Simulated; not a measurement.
# Rh4O8P2, a composed functional: a self-consistent calculation at fixed positions

Program: an electronic-structure code (development build), plane waves with its own PAW datasets. The cell is a known structure type with other elements put in, at an estimated volume. It was generated, and needn't be a real material.

## Input

Lengths are in Å, energies in eV and positions fractional. Keys for the starting density, mixing and convergence are left out.

```yaml
crystal:
  lattice:
    - [0.0, 4.24230723, 4.24230723]
    - [4.24230723, 0.0, 4.24230723]
    - [4.24230723, 4.24230723, 0.0]
  atoms:
    - { symbol: Rh, position: [0.625, 0.625, 0.625] }
    - { symbol: Rh, position: [0.125, 0.625, 0.625] }
    - { symbol: Rh, position: [0.625, 0.625, 0.125] }
    - { symbol: Rh, position: [0.625, 0.125, 0.625] }
    - { symbol: O, position: [0.38, 0.38, 0.38] }
    - { symbol: O, position: [0.39, 0.87, 0.87] }
    - { symbol: O, position: [0.38, 0.38, 0.86] }
    - { symbol: O, position: [0.87, 0.39, 0.87] }
    - { symbol: O, position: [0.86, 0.38, 0.38] }
    - { symbol: O, position: [0.87, 0.87, 0.87] }
    - { symbol: O, position: [0.38, 0.86, 0.38] }
    - { symbol: O, position: [0.87, 0.87, 0.39] }
    - { symbol: P, position: [0.0, 0.0, 0.0] }
    - { symbol: P, position: [0.25, 0.25, 0.25] }
kpoints:
  mp_grid: { grid: [4, 4, 4], shift: [0.0, 0.0, 0.0] }
magnetization:
  spin_polarized: false
scf:
  occupations: { method: fermi_dirac }
  lower_state_search: "off"
hamiltonian:
  pseudopotentials: { kind: paw }
  xc: { exchange: b88, correlation: none }
basis:
  ecutwfc: 420
```

## Result

- Free energy: -31377.7976 eV per cell, -2241.2713 eV per atom (its zero depends on the PAW datasets)
- Energy extrapolated to zero smearing: -31377.6945 eV per cell
- Valence electrons: 126
- k-points at the start of the run: 8
- Spin: not polarised

Electrons near each atom are the smooth valence density's integral over a sphere (radii in Å: Rh 1.40, O 0.95, P 1.39). The spheres may overlap, only waves up to 11 Å⁻¹ are summed, and the values aren't ionic charges.

| Atom | Electrons |
|---|---|
| Rh 1 | 16.57 |
| Rh 2 | 16.57 |
| Rh 3 | 16.57 |
| Rh 4 | 16.57 |
| O 5 | 5.71 |
| O 6 | 5.71 |
| O 7 | 5.71 |
| O 8 | 5.71 |
| O 9 | 5.71 |
| O 10 | 5.71 |
| O 11 | 5.71 |
| O 12 | 5.71 |
| P 13 | 4.97 |
| P 14 | 4.97 |

Long-wave Fourier components of the smooth valence density, as its integral over the cell times exp(-iG·r), in electrons:

| h k l | d, Å | Re | Im |
|---|---|---|---|
| 0 0 1 | 4.899 | -18.0 | 18.0 |
| 0 1 0 | 4.899 | -18.0 | 18.0 |
| 1 0 0 | 4.899 | -18.0 | 18.0 |
| 1 1 1 | 4.899 | -18.0 | -18.0 |
| 0 1 -1 | 3.000 | 3.26 | 0.00 |
| 1 0 -1 | 3.000 | 3.26 | 0.00 |
| 1 1 2 | 3.000 | 3.26 | 0.00 |
| 1 2 1 | 3.000 | 3.26 | 0.00 |
| 1 -1 0 | 3.000 | 3.26 | 0.00 |
| 2 1 1 | 3.000 | 3.26 | 0.00 |
| 0 1 2 | 2.558 | 13.8 | 13.8 |
| 0 2 1 | 2.558 | 13.8 | 13.8 |
| 1 0 2 | 2.558 | 13.8 | 13.8 |
| 1 1 -1 | 2.558 | 13.8 | -13.8 |

This state isn't known to be the ground state.
